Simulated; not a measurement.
# Ge4Hf2, r2SCAN: a self-consistent calculation at fixed positions

Program: an electronic-structure code (development build), plane waves with its own PAW datasets. The cell is a known structure type with other elements put in, at an estimated volume. It was generated, and needn't be a real material.

## Input

Lengths are in Å, energies in eV and positions fractional. Keys for the starting density, mixing and convergence are left out.

```yaml
crystal:
  lattice:
    - [0.0, 4.03535, 0.0]
    - [4.03535, 0.0, 0.0]
    - [2.017675, 2.017675, -6.719111]
  atoms:
    - { symbol: Ge, position: [0.4167, 0.4167, 0.1666] }
    - { symbol: Ge, position: [0.1667, 0.6667, 0.6666] }
    - { symbol: Ge, position: [0.3333, 0.8333, 0.3334] }
    - { symbol: Ge, position: [0.5833, 0.5833, 0.8334] }
    - { symbol: Hf, position: [0.0, 0.0, 0.0] }
    - { symbol: Hf, position: [0.75, 0.25, 0.5] }
kpoints:
  mp_grid: { grid: [5, 5, 3], shift: [0.5, 0.5, 0.5] }
magnetization:
  spin_polarized: false
scf:
  occupations: { method: fermi_dirac }
  lower_state_search: "off"
hamiltonian:
  pseudopotentials: { kind: paw }
  xc: r2scan
basis:
  ecutwfc: 500
```

## Result

- Free energy: -48675.1538 eV per cell, -8112.5256 eV per atom (its zero depends on the PAW datasets)
- Energy extrapolated to zero smearing: -48675.0857 eV per cell
- Valence electrons: 108
- k-points at the start of the run: 24
- Spin: not polarised

Electrons near each atom are the smooth valence density's integral over a sphere (radii in Å: Ge 1.40, Hf 1.40). The spheres may overlap, only waves up to 11 Å⁻¹ are summed, and the values aren't ionic charges.

| Atom | Electrons |
|---|---|
| Ge 1 | 13.49 |
| Ge 2 | 13.49 |
| Ge 3 | 13.49 |
| Ge 4 | 13.49 |
| Hf 5 | 23.80 |
| Hf 6 | 23.80 |

Long-wave Fourier components of the smooth valence density, as the integral over the cell of the density times exp(-iG·r), in electrons:

| h k l | d, Å | Re | Im |
|---|---|---|---|
| 0 1 0 | 3.865 | 0.90 | -0.90 |
| 0 1 1 | 3.865 | 0.90 | 0.90 |
| 1 0 0 | 3.865 | 0.90 | 0.90 |
| 1 0 1 | 3.865 | 0.90 | -0.90 |
| 0 0 2 | 3.360 | 16.5 | 0.00 |
| 0 1 2 | 2.998 | 17.3 | -17.3 |
| 0 1 -1 | 2.998 | 17.3 | 17.3 |
| 1 0 2 | 2.998 | 17.3 | 17.3 |
| 1 0 -1 | 2.998 | 17.3 | -17.3 |
| 1 1 0 | 2.626 | 49.3 | 0.00 |
| 1 1 2 | 2.626 | 49.3 | 0.00 |
| 1 -1 1 | 2.626 | 49.3 | 0.00 |
| 1 -1 -1 | 2.626 | 49.3 | 0.00 |
| 0 1 3 | 2.237 | 27.5 | 27.5 |

This state isn't known to be the ground state.
